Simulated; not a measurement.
# C4Tb4, r2SCAN: a self-consistent calculation at fixed positions

Program: an electronic-structure code (development build), plane waves with its own PAW datasets. The cell is a known structure type with other elements put in, at an estimated volume. It was generated, and needn't be a real material.

## Input

Lengths are in Å, energies in eV and positions fractional. Keys for the starting density, mixing and convergence are left out.

```yaml
crystal:
  lattice:
    - [4.06835849, 0.0, 0.0]
    - [2.03417975, -6.1422493, 0.0]
    - [0.0, 0.0, -6.01910039]
  atoms:
    - { symbol: C, position: [0.40206, 0.19588, 0.44428] }
    - { symbol: C, position: [0.59794, 0.80412, 0.94428] }
    - { symbol: C, position: [0.59794, 0.80412, 0.55572] }
    - { symbol: C, position: [0.40206, 0.19588, 0.05572] }
    - { symbol: Tb, position: [0.04827, 0.90346, 0.25] }
    - { symbol: Tb, position: [0.95173, 0.09654, 0.75] }
    - { symbol: Tb, position: [0.22565, 0.5487, 0.75] }
    - { symbol: Tb, position: [0.77435, 0.4513, 0.25] }
kpoints:
  mp_grid: { grid: [5, 3, 3], shift: [0.0, 0.5, 0.5] }
magnetization:
  spin_polarized: false
scf:
  occupations: { method: methfessel_paxton, width: 0.1003 }
hamiltonian:
  pseudopotentials: { kind: paw }
  xc: r2scan
basis:
  ecutwfc: 500
```

## Result

- Free energy: -40806.9071 eV per cell, -5100.8634 eV per atom (its zero depends on the PAW datasets)
- Energy extrapolated to zero smearing: -40806.9104 eV per cell
- Valence electrons: 92
- k-points at the start of the run: 23 (the crystal's symmetry wasn't imposed)
- Spin: not polarised

Electrons near each atom are the smooth valence density's integral over a sphere (radii in Å: C 1.06, Tb 1.40). The spheres may overlap, only waves up to 11 Å⁻¹ are summed, and the values aren't ionic charges.

| Atom | Electrons |
|---|---|
| C 1 | 3.30 |
| C 2 | 3.30 |
| C 3 | 3.30 |
| C 4 | 3.30 |
| Tb 5 | 16.77 |
| Tb 6 | 16.77 |
| Tb 7 | 16.75 |
| Tb 8 | 16.75 |

Long-wave Fourier components of the smooth valence density, as its integral over the cell times exp(-iG·r), in electrons:

| h k l | d, Å | Re | Im |
|---|---|---|---|
| 0 1 0 | 6.142 | 0.45 | 0.00 |
| 0 1 1 | 4.299 | 3.62 | 0.00 |
| 0 1 -1 | 4.299 | -3.62 | 0.00 |
| 1 1 0 | 3.862 | 20.7 | 0.00 |
| 1 0 0 | 3.862 | 20.7 | 0.00 |
| 1 1 1 | 3.251 | -15.0 | 0.00 |
| 1 1 -1 | 3.251 | 14.9 | 0.00 |
| 1 0 1 | 3.251 | 15.0 | 0.00 |
| 1 0 -1 | 3.251 | -14.9 | 0.00 |
| 0 2 0 | 3.071 | 19.9 | 0.00 |
| 0 0 2 | 3.010 | -38.9 | 0.00 |
| 1 2 0 | 2.886 | 6.39 | 0.00 |
| 1 -1 0 | 2.886 | 6.40 | 0.00 |
| 0 2 1 | 2.736 | 30.9 | 0.00 |

This state isn't known to be the ground state.
